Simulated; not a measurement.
# S2Nb, PBE +U: a self-consistent calculation at fixed positions

Program: an electronic-structure code (development build), plane waves with its own PAW datasets. The cell is a crystal's, with a point defect. It was generated, and needn't be a real material.

## Input

Lengths are in Å, energies in eV and positions fractional. Keys for the starting density, mixing and convergence are left out.

```yaml
crystal:
  lattice:
    - [3.393873, 0.027596, 0.04695]
    - [-1.673038, 2.813838, -0.012078]
    - [-1.605315, 0.952195, 5.921879]
  atoms:
    - { symbol: S, position: [0.247078, 0.715572, 0.757871] }
    - { symbol: Nb, position: [0.782939, 0.29162, 0.243156] }
    - { symbol: S, position: [0.004366, 0.999901, 0.033497] }
kpoints:
  mp_grid: { grid: [6, 6, 3], shift: [0.5, 0.0, 0.0] }
magnetization:
  spin_polarized: false
scf:
  occupations: { method: cold, width: 0.049 }
  lower_state_search: "off"
hamiltonian:
  pseudopotentials: { kind: paw }
  xc: pbe
  hubbard:
    projectors: all-electron-ortho-atomic
    sites: [{ species: Nb, l: d, u_eff: 1.04 }]
basis:
  ecutwfc: 420
```

## Result

- Free energy: -6352.9281 eV per cell, -2117.6427 eV per atom (its zero depends on the PAW datasets)
- Energy extrapolated to zero smearing: -6352.9275 eV per cell
- Valence electrons: 25
- k-points at the start of the run: 54
- Spin: not polarised

Electrons near each atom are the smooth valence density's integral over a sphere (radii in Å: S 1.32, Nb 1.40). The spheres may overlap, only waves up to 11 Å⁻¹ are summed, and the values aren't ionic charges.

| Atom | Electrons |
|---|---|
| S 1 | 5.09 |
| Nb 2 | 11.61 |
| S 3 | 5.93 |

Eigenvalues of the Hubbard occupation matrices (for one spin):

- Nb 2 4d: 0.36 0.40 0.42 0.47 0.51

Long-wave Fourier components of the smooth valence density, as the integral over the cell of the density times exp(-iG·r), in electrons:

| h k l | d, Å | Re | Im |
|---|---|---|---|
| 0 0 1 | 5.940 | 5.42 | -6.86 |
| 0 0 2 | 2.970 | -7.02 | -1.72 |
| 1 0 0 | 2.905 | 3.82 | 3.91 |
| 1 -1 -1 | 2.842 | 2.68 | -3.58 |
| 0 1 0 | 2.789 | 0.13 | -3.71 |
| 1 -1 0 | 2.764 | -6.01 | -0.05 |
| 1 0 -1 | 2.761 | -5.90 | 1.91 |
| 0 1 1 | 2.701 | -5.78 | 0.41 |
| 1 0 1 | 2.480 | 8.68 | -1.34 |
| 1 -1 -2 | 2.402 | 8.02 | 0.33 |
| 0 1 -1 | 2.379 | 7.72 | -0.73 |
| 1 -1 1 | 2.266 | 0.44 | 3.01 |
| 1 0 -2 | 2.233 | -0.41 | -2.55 |
| 0 1 2 | 2.223 | 1.98 | 2.71 |

This state isn't known to be the ground state.
